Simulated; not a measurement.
# As2CaZn2, a composed functional: a self-consistent calculation at fixed positions

Program: an electronic-structure code (development build), plane waves with its own PAW datasets. The cell matches entry 7221219 of the Crystallography Open Database, at 1.043 times its volume per atom.

## Input

Lengths are in Å, energies in eV and positions fractional. Keys for the starting density, mixing and convergence are left out.

```yaml
crystal:
  lattice:
    - [4.22117, 0.0, 0.0]
    - [-2.110585, 3.655642, 0.0]
    - [0.0, 0.0, 7.109659]
  atoms:
    - { symbol: As, position: [0.3333, 0.6667, 0.2583] }
    - { symbol: As, position: [0.6667, 0.3333, 0.7417] }
    - { symbol: Ca, position: [0.0, 0.0, 0.0] }
    - { symbol: Zn, position: [0.3333, 0.6667, 0.6303] }
    - { symbol: Zn, position: [0.6667, 0.3333, 0.3697] }
kpoints:
  mp_grid: { grid: [3, 3, 2], shift: [0, 0, 0] }
magnetization:
  spin_polarized: false
scf:
  occupations: { method: gaussian, width: 0.1765 }
hamiltonian:
  pseudopotentials: { kind: paw }
  xc:
    exchange: pbe
    correlation: pbe
    exx: { coeff: 0.32, omega: 0.174 }
basis:
  ecutwfc: 420
```

## Result

The hybrid ran on the mesh above. Its free energy and density were then corrected to a 5×5×3 mesh, by adding the change that a PBE run showed between the two meshes.

- Free energy: -18174.9714 eV per cell, -3634.9943 eV per atom (its zero depends on the PAW datasets)
- Valence electrons: 64
- k-points at the start of the run: 8
- Spin: not polarised

Electrons near each atom are the smooth valence density's integral over a sphere (radii in Å: As 1.40, Ca 1.40, Zn 1.40). The spheres may overlap, only waves up to 11 Å⁻¹ are summed, and the values aren't ionic charges.

| Atom | Electrons |
|---|---|
| As 1 | 14.25 |
| As 2 | 14.25 |
| Ca 3 | 8.35 |
| Zn 4 | 11.21 |
| Zn 5 | 11.21 |

Long-wave Fourier components of the smooth valence density, as its integral over the cell times exp(-iG·r), in electrons:

| h k l | d, Å | Re | Im |
|---|---|---|---|
| 0 0 1 | 7.110 | -7.92 | 0.00 |
| 0 1 0 | 3.656 | -14.2 | 0.00 |
| 1 0 0 | 3.656 | -14.2 | 0.00 |
| 1 -1 0 | 3.656 | -14.2 | 0.00 |
| 0 0 2 | 3.555 | -17.2 | 0.00 |
| 0 1 1 | 3.251 | 19.7 | 0.00 |
| 0 1 -1 | 3.251 | 5.15 | 0.00 |
| 1 0 1 | 3.251 | 5.15 | 0.00 |
| 1 0 -1 | 3.251 | 19.7 | 0.00 |
| 1 -1 1 | 3.251 | 19.8 | 0.00 |
| 1 -1 -1 | 3.251 | 5.16 | 0.00 |
| 0 1 2 | 2.549 | 25.9 | 0.00 |
| 0 1 -2 | 2.549 | 2.55 | 0.00 |
| 1 0 2 | 2.549 | 2.55 | 0.00 |

This state isn't known to be the ground state.
